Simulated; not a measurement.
# Ir4Ge4Pr4, PBE: a self-consistent calculation at fixed positions

Program: an electronic-structure code (development build), plane waves with its own PAW datasets. The cell is a slab in vacuum. It was generated, and needn't be a real material.

## Input

Lengths are in Å, energies in eV and positions fractional. Keys for the starting density, mixing and convergence are left out.

```yaml
crystal:
  lattice:
    - [4.177063, 0.0, 0.0]
    - [-0.028504, 7.183818, 0.0]
    - [0.0, 0.0, 21.397288]
  atoms:
    - { symbol: Ir, position: [0.995896, 0.031393, 0.057088] }
    - { symbol: Ir, position: [0.021922, 0.974968, 0.243966] }
    - { symbol: Ir, position: [0.48496, 0.014961, 0.148422] }
    - { symbol: Ir, position: [0.574528, 0.973483, 0.355154] }
    - { symbol: Ge, position: [0.584836, 0.817515, 0.047339] }
    - { symbol: Ge, position: [0.46729, 0.866752, 0.244162] }
    - { symbol: Ge, position: [0.032058, 0.159708, 0.144902] }
    - { symbol: Ge, position: [0.940748, 0.15922, 0.346182] }
    - { symbol: Pr, position: [0.588825, 0.343395, 0.068769] }
    - { symbol: Pr, position: [0.439051, 0.33857, 0.254237] }
    - { symbol: Pr, position: [0.005225, 0.659546, 0.149163] }
    - { symbol: Pr, position: [0.933459, 0.656365, 0.344724] }
kpoints:
  mp_grid: { grid: [4, 3, 1], shift: [0.0, 0.5, 0.0] }
magnetization:
  spin_polarized: false
scf:
  occupations: { method: fermi_dirac }
  lower_state_search: "off"
hamiltonian:
  pseudopotentials: { kind: paw }
  xc: pbe
basis:
  ecutwfc: 420
```

## Result

- Free energy: -92654.2105 eV per cell, -7721.1842 eV per atom (its zero depends on the PAW datasets)
- Energy extrapolated to zero smearing: -92653.2581 eV per cell
- Valence electrons: 176
- k-points at the start of the run: 7
- Spin: not polarised

Electrons near each atom are the smooth valence density's integral over a sphere (radii in Å: Ir 1.40, Ge 1.40, Pr 1.40). The spheres may overlap, only waves up to 11 Å⁻¹ are summed, and the values aren't ionic charges.

| Atom | Electrons |
|---|---|
| Ir 1 | 16.30 |
| Ir 2 | 16.58 |
| Ir 3 | 16.47 |
| Ir 4 | 16.27 |
| Ge 5 | 13.06 |
| Ge 6 | 14.27 |
| Ge 7 | 14.34 |
| Ge 8 | 13.65 |
| Pr 9 | 10.53 |
| Pr 10 | 10.43 |
| Pr 11 | 10.45 |
| Pr 12 | 10.45 |

Long-wave Fourier components of the smooth valence density, as its integral over the cell times exp(-iG·r), in electrons:

| h k l | d, Å | Re | Im |
|---|---|---|---|
| 0 0 1 | 21.397 | 42.1 | -129 |
| 0 0 2 | 10.699 | -35.4 | -29.6 |
| 0 1 0 | 7.184 | 65.3 | 0.01 |
| 0 0 3 | 7.132 | 16.6 | -20.5 |
| 0 1 1 | 6.810 | 14.1 | -49.3 |
| 0 1 -1 | 6.810 | 15.2 | 46.4 |
| 0 1 2 | 5.964 | -18.2 | -10.8 |
| 0 1 -2 | 5.964 | -9.52 | 9.31 |
| 0 0 4 | 5.349 | -18.5 | -34.4 |
| 0 1 3 | 5.061 | -1.41 | -1.14 |
| 0 1 -3 | 5.061 | 11.6 | 10.6 |
| 0 1 4 | 4.290 | -6.01 | 4.09 |
| 0 1 -4 | 4.290 | -3.65 | 20.5 |
| 0 0 5 | 4.279 | -6.77 | 1.79 |

This state isn't known to be the ground state.
